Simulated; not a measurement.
# S3SeSb2Tl2, a composed functional: a self-consistent calculation at fixed positions

Program: an electronic-structure code (development build), plane waves with its own PAW datasets. The cell is a crystal's, with a point defect. It was generated, and needn't be a real material.

## Input

Lengths are in Å, energies in eV and positions fractional. Keys for the starting density, mixing and convergence are left out.

```yaml
crystal:
  lattice:
    - [3.956841, 0.034069, -0.031543]
    - [0.036677, 4.345592, -0.046029]
    - [-0.090553, -0.122745, 11.752799]
  atoms:
    - { symbol: S, position: [0.971438, 0.500695, 0.276324] }
    - { symbol: S, position: [0.45058, 0.515011, 0.755267] }
    - { symbol: S, position: [0.951435, 0.499047, 0.737035] }
    - { symbol: Se, position: [0.561657, 0.511045, 0.228112] }
    - { symbol: Sb, position: [0.039271, 0.968231, 0.009778] }
    - { symbol: Sb, position: [0.571501, 0.018061, 0.497746] }
    - { symbol: Tl, position: [0.549186, 0.467299, 0.982237] }
    - { symbol: Tl, position: [0.976656, 0.551179, 0.512475] }
kpoints:
  mp_grid: { grid: [5, 4, 2], shift: [0.0, 0.5, 0.0] }
magnetization:
  spin_polarized: false
scf:
  occupations: { method: fermi_dirac, width: 0.0537 }
  lower_state_search: "off"
hamiltonian:
  pseudopotentials: { kind: paw }
  xc: { exchange: r2scan, correlation: pbesol }
total_charge: 1
basis:
  ecutwfc: 500
```

## Result

- Free energy: -44171.6583 eV per cell, -5521.4573 eV per atom (its zero depends on the PAW datasets)
- Energy extrapolated to zero smearing: -44171.6364 eV per cell
- Valence electrons: 89
- k-points at the start of the run: 20
- Spin: not polarised

Electrons near each atom are the smooth valence density's integral over a sphere (radii in Å: S 1.32, Se 1.40, Sb 1.40, Tl 1.40). The spheres may overlap, only waves up to 11 Å⁻¹ are summed, and the values aren't ionic charges.

| Atom | Electrons |
|---|---|
| S 1 | 6.39 |
| S 2 | 5.75 |
| S 3 | 5.76 |
| Se 4 | 15.83 |
| Sb 5 | 12.94 |
| Sb 6 | 13.03 |
| Tl 7 | 11.30 |
| Tl 8 | 11.39 |

Long-wave Fourier components of the smooth valence density, as its integral over the cell times exp(-iG·r), in electrons:

| h k l | d, Å | Re | Im |
|---|---|---|---|
| 0 0 1 | 11.750 | 0.85 | -8.34 |
| 0 0 2 | 5.875 | 18.6 | -3.26 |
| 0 1 0 | 4.344 | -20.5 | 3.25 |
| 0 1 -1 | 4.103 | -2.02 | -7.38 |
| 0 1 1 | 4.048 | -0.71 | 5.16 |
| 1 0 0 | 3.956 | -6.92 | 11.3 |
| 0 0 3 | 3.917 | -3.14 | 9.88 |
| 1 0 -1 | 3.767 | -4.21 | -12.4 |
| 1 0 1 | 3.732 | 5.31 | 1.76 |
| 0 1 -2 | 3.528 | 23.9 | -0.35 |
| 0 1 2 | 3.459 | 26.0 | 1.66 |
| 1 0 -2 | 3.305 | 7.93 | 1.47 |
| 1 0 2 | 3.258 | 8.82 | -0.36 |
| 1 1 0 | 2.950 | 8.56 | -0.81 |

This state isn't known to be the ground state.
